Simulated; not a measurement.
# SnTl2As2S6, PBE: a self-consistent calculation at fixed positions

Program: an electronic-structure code (development build), plane waves with its own PAW datasets. The cell is a slab in vacuum. It was generated, and needn't be a real material.

## Input

Lengths are in Å, energies in eV and positions fractional. Keys for the starting density, mixing and convergence are left out.

```yaml
crystal:
  lattice:
    - [6.661731, 0.0, 0.0]
    - [-0.165766, 7.163185, 0.0]
    - [0.0, 0.0, 14.29695]
  atoms:
    - { symbol: Sn, position: [0.748278, 0.998079, 0.199628] }
    - { symbol: Tl, position: [0.248312, 0.366356, 0.330223] }
    - { symbol: Tl, position: [0.257295, 0.614009, 0.064011] }
    - { symbol: As, position: [0.261787, 0.918885, 0.329271] }
    - { symbol: As, position: [0.25912, 0.066811, 0.066719] }
    - { symbol: S, position: [0.984331, 0.750652, 0.287998] }
    - { symbol: S, position: [0.78281, 0.761291, 0.066516] }
    - { symbol: S, position: [0.48539, 0.758216, 0.246116] }
    - { symbol: S, position: [0.516102, 0.231867, 0.119589] }
    - { symbol: S, position: [0.720043, 0.220525, 0.33072] }
    - { symbol: S, position: [0.021071, 0.232716, 0.149463] }
kpoints:
  mp_grid: { grid: [3, 3, 1], shift: [0.0, 0.5, 0.0] }
magnetization:
  spin_polarized: false
scf:
  occupations: { method: methfessel_paxton, width: 0.0365 }
  lower_state_search: "off"
hamiltonian:
  pseudopotentials: { kind: paw }
  xc: pbe
basis:
  ecutwfc: 420
```

## Result

- Free energy: -44036.7351 eV per cell, -4003.3396 eV per atom (its zero depends on the PAW datasets)
- Energy extrapolated to zero smearing: -44036.7351 eV per cell
- Valence electrons: 106
- k-points at the start of the run: 5
- Spin: not polarised

Electrons near each atom are the smooth valence density's integral over a sphere (radii in Å: Sn 1.40, Tl 1.40, As 1.40, S 1.32). The spheres may overlap, only waves up to 11 Å⁻¹ are summed, and the values aren't ionic charges.

| Atom | Electrons |
|---|---|
| Sn 1 | 12.27 |
| Tl 2 | 11.12 |
| Tl 3 | 11.11 |
| As 4 | 13.94 |
| As 5 | 13.94 |
| S 6 | 5.21 |
| S 7 | 5.08 |
| S 8 | 5.30 |
| S 9 | 5.30 |
| S 10 | 5.12 |
| S 11 | 5.24 |

Long-wave Fourier components of the smooth valence density, as its integral over the cell times exp(-iG·r), in electrons:

| h k l | d, Å | Re | Im |
|---|---|---|---|
| 0 0 1 | 14.297 | 25.0 | -75.2 |
| 0 1 0 | 7.163 | 23.5 | 0.41 |
| 0 0 2 | 7.149 | -16.7 | -12.0 |
| 1 0 0 | 6.660 | -2.17 | -26.7 |
| 0 1 1 | 6.404 | 5.31 | -17.1 |
| 0 1 -1 | 6.404 | 6.38 | 21.0 |
| 1 0 1 | 6.037 | -14.7 | -3.53 |
| 1 0 -1 | 6.037 | 11.9 | -6.12 |
| 0 1 2 | 5.060 | -10.6 | -6.80 |
| 0 1 -2 | 5.060 | -8.18 | 6.21 |
| 1 -1 0 | 4.935 | -1.39 | 2.54 |
| 1 0 2 | 4.873 | 7.60 | -9.59 |
| 1 0 -2 | 4.873 | -8.25 | -12.1 |
| 1 1 0 | 4.822 | -1.86 | 5.01 |

This state isn't known to be the ground state.
